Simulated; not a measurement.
# O2La2S, r2SCAN: a self-consistent calculation at fixed positions

Program: an electronic-structure code (development build), plane waves with its own PAW datasets. The cell is strained, with displaced atoms. It was generated, and needn't be a real material.

## Input

Lengths are in Å, energies in eV and positions fractional. Keys for the starting density, mixing and convergence are left out.

```yaml
crystal:
  lattice:
    - [4.220878, 0.021884, 0.034697]
    - [-2.091487, 3.623776, 0.029932]
    - [0.059462, 0.093561, 6.950962]
  atoms:
    - { symbol: O, position: [0.686847, 0.330178, 0.644423] }
    - { symbol: O, position: [0.306366, 0.635349, 0.383902] }
    - { symbol: La, position: [0.666808, 0.335517, 0.289469] }
    - { symbol: La, position: [0.369357, 0.741158, 0.736112] }
    - { symbol: S, position: [0.972729, 0.958577, 0.007805] }
kpoints:
  mp_grid: { grid: [5, 5, 3], shift: [0.5, 0.5, 0.0] }
magnetization:
  spin_polarized: false
scf:
  occupations: { method: gaussian, width: 0.0148 }
  lower_state_search: "off"
hamiltonian:
  pseudopotentials: { kind: paw }
  xc: r2scan
basis:
  ecutwfc: 500
```

## Result

- Free energy: -14583.8696 eV per cell, -2916.7739 eV per atom (its zero depends on the PAW datasets)
- Energy extrapolated to zero smearing: -14583.8696 eV per cell
- Valence electrons: 40
- k-points at the start of the run: 38
- Spin: not polarised

Electrons near each atom are the smooth valence density's integral over a sphere (radii in Å: O 0.95, La 1.40, S 1.32). The spheres may overlap, only waves up to 11 Å⁻¹ are summed, and the values aren't ionic charges.

| Atom | Electrons |
|---|---|
| O 1 | 5.69 |
| O 2 | 5.65 |
| La 3 | 8.12 |
| La 4 | 8.20 |
| S 5 | 5.40 |

Long-wave Fourier components of the smooth valence density, as the integral over the cell of the density times exp(-iG·r), in electrons:

| h k l | d, Å | Re | Im |
|---|---|---|---|
| 0 0 1 | 6.948 | -5.51 | 0.69 |
| 1 0 0 | 3.666 | -6.58 | 1.24 |
| 1 -1 0 | 3.634 | -8.37 | -0.60 |
| 0 1 0 | 3.634 | -5.45 | 1.04 |
| 0 0 2 | 3.474 | -6.60 | 1.29 |
| 1 0 1 | 3.280 | 7.08 | -0.92 |
| 0 1 1 | 3.255 | 4.93 | 3.45 |
| 1 -1 1 | 3.221 | 6.20 | -2.41 |
| 1 -1 -1 | 3.219 | 8.69 | 1.51 |
| 1 0 -1 | 3.206 | 5.70 | 1.88 |
| 0 1 -1 | 3.186 | 9.61 | -0.84 |
| 1 0 2 | 2.557 | 11.2 | -1.52 |
| 0 1 2 | 2.545 | -1.24 | -0.61 |
| 1 -1 2 | 2.513 | 0.38 | 1.15 |

This state isn't known to be the ground state.
